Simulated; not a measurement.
# Ga8Ge8Li8B, PBE: a self-consistent calculation at fixed positions

Program: an electronic-structure code (development build), plane waves with its own PAW datasets. The cell is a crystal's, with a point defect. It was generated, and needn't be a real material.

## Input

Lengths are in Å, energies in eV and positions fractional. Keys for the starting density, mixing and convergence are left out.

```yaml
crystal:
  lattice:
    - [4.119582, -0.078945, -6.603264]
    - [-4.181538, 7.166399, 0.046029]
    - [4.082377, -0.014076, 6.580363]
  atoms:
    - { symbol: Ga, position: [0.130434, 0.33226, 0.194568] }
    - { symbol: Ga, position: [0.148431, 0.833852, 0.199839] }
    - { symbol: Ga, position: [0.654157, 0.343288, 0.703488] }
    - { symbol: Ga, position: [0.641059, 0.831421, 0.692984] }
    - { symbol: Ga, position: [0.052511, 0.171329, 0.613014] }
    - { symbol: Ga, position: [0.053655, 0.662444, 0.608058] }
    - { symbol: Ga, position: [0.553981, 0.161111, 0.115267] }
    - { symbol: Ga, position: [0.558447, 0.669026, 0.113383] }
    - { symbol: Ge, position: [0.431548, 0.32347, 0.875653] }
    - { symbol: Ge, position: [0.446026, 0.831849, 0.891294] }
    - { symbol: Ge, position: [0.933645, 0.327701, 0.38794] }
    - { symbol: Ge, position: [0.949046, 0.836971, 0.391111] }
    - { symbol: Ge, position: [0.364175, 0.168606, 0.308663] }
    - { symbol: Ge, position: [0.351713, 0.660267, 0.306771] }
    - { symbol: Ge, position: [0.861451, 0.170804, 0.807337] }
    - { symbol: Ge, position: [0.852142, 0.665607, 0.798112] }
    - { symbol: Li, position: [0.377824, 0.004047, 0.624945] }
    - { symbol: Li, position: [0.373175, 0.49269, 0.623316] }
    - { symbol: Li, position: [0.881754, 0.001219, 0.129587] }
    - { symbol: Li, position: [0.883169, 0.498088, 0.129608] }
    - { symbol: Li, position: [0.120317, 0.00024, 0.872238] }
    - { symbol: Li, position: [0.126156, 0.500744, 0.882764] }
    - { symbol: Li, position: [0.622877, 0.994281, 0.375745] }
    - { symbol: Li, position: [0.632906, 0.504726, 0.38694] }
    - { symbol: B, position: [0.791069, 0.87671, 0.53259] }
kpoints:
  mp_grid: { grid: [3, 3, 3], shift: [0.0, 0.5, 0.0] }
magnetization:
  spin_polarized: false
scf:
  occupations: { method: fermi_dirac }
  lower_state_search: "off"
hamiltonian:
  pseudopotentials: { kind: paw }
  xc: pbe
basis:
  ecutwfc: 420
```

## Result

- Free energy: -66418.7973 eV per cell, -2656.7519 eV per atom (its zero depends on the PAW datasets)
- Energy extrapolated to zero smearing: -66418.7257 eV per cell
- Valence electrons: 243
- k-points at the start of the run: 14
- Spin: not polarised

Electrons near each atom are the smooth valence density's integral over a sphere (radii in Å: Ga 1.40, Ge 1.40, Li 1.40, B 1.15). The spheres may overlap, only waves up to 11 Å⁻¹ are summed, and the values aren't ionic charges.

| Atom | Electrons |
|---|---|
| Ga 1 | 12.28 |
| Ga 2 | 12.24 |
| Ga 3 | 12.30 |
| Ga 4 | 12.46 |
| Ga 5 | 12.36 |
| Ga 6 | 12.25 |
| Ga 7 | 12.27 |
| Ga 8 | 12.22 |
| Ge 9 | 13.12 |
| Ge 10 | 13.13 |
| Ge 11 | 13.18 |
| Ge 12 | 13.36 |
| Ge 13 | 13.13 |
| Ge 14 | 13.15 |
| Ge 15 | 13.18 |
| Ge 16 | 13.17 |
| Li 17 | 2.87 |
| Li 18 | 2.86 |
| Li 19 | 2.86 |
| Li 20 | 2.85 |
| Li 21 | 2.93 |
| Li 22 | 2.89 |
| Li 23 | 3.21 |
| Li 24 | 2.91 |
| B 25 | 2.81 |

Long-wave Fourier components of the smooth valence density, as its integral over the cell times exp(-iG·r), in electrons:

| h k l | d, Å | Re | Im |
|---|---|---|---|
| 0 1 0 | 7.118 | 1.46 | 0.91 |
| 1 0 -1 | 6.591 | 0.78 | -3.18 |
| 1 -1 0 | 6.329 | 0.38 | 2.58 |
| 0 1 -1 | 6.278 | -1.10 | -0.80 |
| 0 0 1 | 6.208 | -4.30 | 1.08 |
| 1 0 0 | 6.208 | 1.98 | 3.35 |
| 1 -1 -1 | 4.860 | -2.75 | -2.73 |
| 1 1 -1 | 4.813 | -1.87 | -1.05 |
| 1 -1 1 | 4.100 | -1.88 | 4.07 |
| 1 -2 0 | 3.970 | 2.03 | -1.86 |
| 0 2 -1 | 3.944 | 1.13 | -0.90 |
| 0 1 1 | 3.893 | 0.17 | -3.20 |
| 1 1 0 | 3.881 | -2.08 | -1.03 |
| 2 -1 -1 | 3.764 | -0.37 | -1.65 |

This state isn't known to be the ground state.
